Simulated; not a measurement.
# F8Sc2Li2, PBE: a self-consistent calculation at fixed positions

Program: an electronic-structure code (development build), plane waves with its own PAW datasets. The cell is a slab in vacuum. It was generated, and needn't be a real material.

## Input

Lengths are in Å, energies in eV and positions fractional. Keys for the starting density, mixing and convergence are left out.

```yaml
crystal:
  lattice:
    - [4.934234, 0.0, 0.0]
    - [-0.192716, -5.048743, 0.0]
    - [0.0, 0.0, 21.32511151]
  atoms:
    - { symbol: F, position: [0.314093, 0.964902, 0.47530316] }
    - { symbol: F, position: [0.266174, 0.099556, 0.60140888] }
    - { symbol: F, position: [0.669056, 0.538284, 0.47806326] }
    - { symbol: F, position: [0.675109, 0.44418, 0.59728943] }
    - { symbol: F, position: [0.160353, 0.568209, 0.5172965] }
    - { symbol: F, position: [0.20258, 0.424973, 0.39859112] }
    - { symbol: F, position: [0.811728, 0.967269, 0.51846066] }
    - { symbol: F, position: [0.793998, 0.071618, 0.4013965] }
    - { symbol: Sc, position: [0.977532, 0.763709, 0.44068752] }
    - { symbol: Sc, position: [0.505154, 0.764945, 0.5627019] }
    - { symbol: Li, position: [0.49763, 0.268132, 0.44106621] }
    - { symbol: Li, position: [0.97239, 0.28435, 0.55955296] }
kpoints:
  mp_grid: { grid: [4, 4, 1], shift: [0.5, 0.0, 0.0] }
magnetization:
  spin_polarized: false
scf:
  occupations: { method: cold, width: 0.0158 }
  lower_state_search: "off"
hamiltonian:
  pseudopotentials: { kind: paw }
  xc: pbe
efield:
  axis: 3
  dipole_correction: true
basis:
  ecutwfc: 420
```

## Result

- Free energy: -11165.6946 eV per cell, -930.4746 eV per atom (its zero depends on the PAW datasets)
- Energy extrapolated to zero smearing: -11165.6946 eV per cell
- Valence electrons: 84
- k-points at the start of the run: 8
- Spin: not polarised

Electrons near each atom are the smooth valence density's integral over a sphere (radii in Å: F 0.96, Sc 1.40, Li 1.40). The spheres may overlap, only waves up to 11 Å⁻¹ are summed, and the values aren't ionic charges.

| Atom | Electrons |
|---|---|
| F 1 | 6.74 |
| F 2 | 6.66 |
| F 3 | 6.76 |
| F 4 | 6.70 |
| F 5 | 6.74 |
| F 6 | 6.66 |
| F 7 | 6.75 |
| F 8 | 6.69 |
| Sc 9 | 9.78 |
| Sc 10 | 9.56 |
| Li 11 | 3.94 |
| Li 12 | 3.55 |

Long-wave Fourier components of the smooth valence density, as its integral over the cell times exp(-iG·r), in electrons:

| h k l | d, Å | Re | Im |
|---|---|---|---|
| 0 0 1 | 21.325 | -75.8 | -0.35 |
| 0 0 2 | 10.663 | 54.1 | 0.70 |
| 0 0 3 | 7.108 | -26.8 | -1.05 |
| 0 0 4 | 5.331 | 2.73 | 1.41 |
| 0 1 0 | 5.049 | 0.44 | 7.00 |
| 1 0 0 | 4.931 | 0.21 | 1.19 |
| 0 1 1 | 4.913 | -0.49 | -8.66 |
| 0 1 -1 | 4.913 | -0.46 | -7.95 |
| 1 0 1 | 4.804 | 0.12 | -8.56 |
| 1 0 -1 | 4.804 | -0.64 | 5.81 |
| 0 1 2 | 4.563 | 0.58 | 12.2 |
| 0 1 -2 | 4.563 | 0.52 | 10.6 |
| 1 0 2 | 4.475 | -0.13 | 13.6 |
| 1 0 -2 | 4.475 | 0.93 | -10.1 |

This state isn't known to be the ground state.
